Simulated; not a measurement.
# S2Si2U2, r2SCAN: a self-consistent calculation at fixed positions

Program: an electronic-structure code (development build), plane waves with its own PAW datasets. The cell matches entry 1537525 of the Crystallography Open Database, at 1.026 times its volume per atom.

## Input

Lengths are in Å, energies in eV and positions fractional. Keys for the starting density, mixing and convergence are left out.

```yaml
crystal:
  lattice:
    - [3.79926575, 0.0, 0.0]
    - [0.0, 3.79926575, 0.0]
    - [0.0, 0.0, 8.35596409]
  atoms:
    - { symbol: S, position: [0.0, 0.0, 0.0] }
    - { symbol: S, position: [0.5, 0.5, 0.0] }
    - { symbol: Si, position: [0.0, 0.5, 0.635] }
    - { symbol: Si, position: [0.5, 0.0, 0.365] }
    - { symbol: U, position: [0.0, 0.5, 0.284] }
    - { symbol: U, position: [0.5, 0.0, 0.716] }
kpoints:
  mp_grid: { grid: [5, 5, 2], shift: [0.0, 0.0, 0.0] }
magnetization:
  spin_polarized: true
scf:
  occupations: { method: fermi_dirac }
hamiltonian:
  pseudopotentials: { kind: paw }
  xc: r2scan
basis:
  ecutwfc: 500
```

## Result

- Free energy: -31289.4093 eV per cell, -5214.9015 eV per atom (its zero depends on the PAW datasets)
- Energy extrapolated to zero smearing: -31289.3279 eV per cell
- Valence electrons: 48
- k-points at the start of the run: 26 (the crystal's symmetry wasn't imposed)
- Spin: collinear
- Total spin moment of the cell: about 0.0 μB

Electrons near each atom are the smooth valence density's integral over a sphere (radii in Å: S 1.32, Si 1.40, U 1.40). The spheres may overlap, only waves up to 11 Å⁻¹ are summed, and the values aren't ionic charges. The spin moments are the program's own, from other spheres that don't overlap.

| Atom | Electrons | Spin moment, μB |
|---|---|---|
| S 1 | 5.23 | 0.00 |
| S 2 | 5.23 | 0.00 |
| Si 3 | 3.54 | -0.05 |
| Si 4 | 3.54 | 0.05 |
| U 5 | 10.95 | -1.74 |
| U 6 | 10.95 | 1.74 |

Long-wave Fourier components of the smooth valence density, as the integral over the cell of the density times exp(-iG·r), in electrons:

| h k l | d, Å | Re | Im |
|---|---|---|---|
| 0 0 1 | 8.356 | 0.98 | 0.00 |
| 0 0 2 | 4.178 | -7.93 | 0.00 |
| 0 1 1 | 3.459 | 0.00 | 10.7 |
| 0 1 -1 | 3.459 | 0.00 | -10.7 |
| 1 0 1 | 3.459 | 0.00 | -10.7 |
| 1 0 -1 | 3.459 | 0.00 | 10.7 |
| 0 1 2 | 2.811 | 0.00 | -2.27 |
| 0 1 -2 | 2.811 | 0.00 | 2.27 |
| 1 0 2 | 2.811 | 0.00 | 2.27 |
| 1 0 -2 | 2.811 | 0.00 | -2.27 |
| 0 0 3 | 2.785 | 11.8 | 0.00 |
| 1 1 0 | 2.687 | -6.02 | 0.00 |
| 1 -1 0 | 2.687 | -6.02 | 0.00 |
| 1 1 1 | 2.558 | 6.15 | -0.02 |

This state isn't known to be the ground state. An open f shell has many self-consistent states, and a run often ends in a higher one.
